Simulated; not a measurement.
# Hg2Cr6Li2, r2SCAN: a self-consistent calculation at fixed positions

Program: an electronic-structure code (development build), plane waves with its own PAW datasets. The cell is a known structure type with other elements put in, at an estimated volume. It was generated, and needn't be a real material.

## Input

Lengths are in Å, energies in eV and positions fractional. Keys for the starting density, mixing and convergence are left out.

```yaml
crystal:
  lattice:
    - [2.939591, 5.091517, 0.0]
    - [-2.939591, 5.091517, 0.0]
    - [0.0, -3.394345, 5.279028]
  atoms:
    - { symbol: Hg, position: [6.0e-05, 6.0e-05, 0.00018] }
    - { symbol: Hg, position: [0.50006, 0.50006, 0.50018] }
    - { symbol: Cr, position: [0.11165, 0.35879, 0.19131] }
    - { symbol: Cr, position: [0.72087, 0.11165, 0.19131] }
    - { symbol: Cr, position: [0.35879, 0.72087, 0.19131] }
    - { symbol: Cr, position: [0.22087, 0.85879, 0.69131] }
    - { symbol: Cr, position: [0.85879, 0.61165, 0.69131] }
    - { symbol: Cr, position: [0.61165, 0.22087, 0.69131] }
    - { symbol: Li, position: [0.2803, 0.2803, 0.8409] }
    - { symbol: Li, position: [0.7803, 0.7803, 0.3409] }
kpoints:
  mp_grid: { grid: [4, 4, 4], shift: [0.0, 0.0, 0.5] }
magnetization:
  spin_polarized: false
scf:
  occupations: { method: fermi_dirac }
  lower_state_search: "off"
hamiltonian:
  pseudopotentials: { kind: paw }
  xc: r2scan
basis:
  ecutwfc: 500
```

## Result

- Free energy: -48333.0932 eV per cell, -4833.3093 eV per atom (its zero depends on the PAW datasets)
- Energy extrapolated to zero smearing: -48332.7806 eV per cell
- Valence electrons: 130
- k-points at the start of the run: 10
- Spin: not polarised

Electrons near each atom are the smooth valence density's integral over a sphere (radii in Å: Hg 1.40, Cr 1.40, Li 1.40). The spheres may overlap, only waves up to 11 Å⁻¹ are summed, and the values aren't ionic charges.

| Atom | Electrons |
|---|---|
| Hg 1 | 19.84 |
| Hg 2 | 19.84 |
| Cr 3 | 13.60 |
| Cr 4 | 13.60 |
| Cr 5 | 13.60 |
| Cr 6 | 13.60 |
| Cr 7 | 13.60 |
| Cr 8 | 13.60 |
| Li 9 | 3.29 |
| Li 10 | 3.29 |

Long-wave Fourier components of the smooth valence density, as its integral over the cell times exp(-iG·r), in electrons:

| h k l | d, Å | Re | Im |
|---|---|---|---|
| 0 1 -1 | 4.283 | 35.8 | -6.31 |
| 1 0 -1 | 4.283 | 35.8 | -6.31 |
| 1 1 0 | 4.283 | 35.8 | 6.31 |
| 1 1 -2 | 3.126 | 20.2 | 4.91 |
| 0 1 1 | 3.126 | 20.2 | -4.91 |
| 1 0 1 | 3.126 | 20.2 | -4.91 |
| 1 2 -1 | 2.940 | 2.28 | 0.00 |
| 1 -1 0 | 2.940 | 2.28 | 0.00 |
| 2 1 -1 | 2.940 | 2.28 | 0.00 |
| 0 0 2 | 2.639 | -17.0 | -31.3 |
| 1 2 0 | 2.568 | 37.1 | 14.3 |
| 1 2 -2 | 2.568 | -37.1 | 14.3 |
| 2 1 -2 | 2.568 | 37.1 | -14.3 |
| 1 -1 1 | 2.568 | 37.1 | 14.3 |

This state isn't known to be the ground state.
